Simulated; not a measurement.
# AuLi2Sb, a composed functional: a self-consistent calculation at fixed positions

Program: an electronic-structure code (development build), plane waves with its own PAW datasets. The cell is strained, with displaced atoms. It was generated, and needn't be a real material.

## Input

Lengths are in Å, energies in eV and positions fractional. Keys for the starting density, mixing and convergence are left out.

```yaml
crystal:
  lattice:
    - [-0.05193, 3.210115, 2.989503]
    - [2.979206, 0.002071, 2.935502]
    - [3.084405, 3.261313, -0.103128]
  atoms:
    - { symbol: Au, position: [0.723672, 0.764463, 0.759919] }
    - { symbol: Li, position: [0.509766, 0.474304, 0.507987] }
    - { symbol: Sb, position: [0.011697, 0.977597, 0.992292] }
    - { symbol: Li, position: [0.238184, 0.275303, 0.229969] }
kpoints:
  mp_grid: { grid: [3, 3, 3], shift: [0, 0, 0] }
magnetization:
  spin_polarized: false
scf:
  occupations: { method: methfessel_paxton, width: 0.0129 }
hamiltonian:
  pseudopotentials: { kind: paw }
  xc:
    exchange: hjs_pbesol
    correlation: pbesol
    exx: { coeff: 0.313, omega: 0.192 }
basis:
  ecutwfc: 420
```

## Result

The hybrid ran on the mesh above. Its free energy and density were then corrected to a 5×5×5 mesh, by adding the change that a PBEsol run showed between the two meshes.

- Free energy: -19905.2219 eV per cell, -4976.3055 eV per atom (its zero depends on the PAW datasets)
- Valence electrons: 40
- k-points at the start of the run: 14
- Spin: not polarised

Electrons near each atom are the smooth valence density's integral over a sphere (radii in Å: Au 1.40, Li 1.40, Sb 1.40). The spheres may overlap, only waves up to 11 Å⁻¹ are summed, and the values aren't ionic charges.

| Atom | Electrons |
|---|---|
| Au 1 | 18.16 |
| Li 2 | 2.98 |
| Sb 3 | 13.45 |
| Li 4 | 3.02 |

Long-wave Fourier components of the smooth valence density, as the integral over the cell of the density times exp(-iG·r), in electrons:

| h k l | d, Å | Re | Im |
|---|---|---|---|
| 0 0 1 | 3.679 | 9.41 | 12.2 |
| 1 0 0 | 3.602 | 6.06 | 10.7 |
| 1 1 1 | 3.513 | 8.03 | -10.2 |
| 0 1 0 | 3.511 | 8.79 | 12.3 |
| 1 0 1 | 3.234 | -2.92 | -2.17 |
| 0 1 1 | 3.054 | -2.90 | 3.81 |
| 1 1 0 | 3.011 | -2.81 | 0.09 |
| 1 1 2 | 2.239 | 18.0 | 0.90 |
| 0 1 -1 | 2.220 | 17.8 | 0.26 |
| 1 -1 0 | 2.203 | 17.3 | 0.74 |
| 1 0 -1 | 2.202 | 17.5 | 0.99 |
| 2 1 1 | 2.187 | 17.5 | 1.87 |
| 1 2 1 | 2.091 | 16.4 | 1.08 |
| 1 0 2 | 1.954 | 4.01 | -4.95 |

This state isn't known to be the ground state.
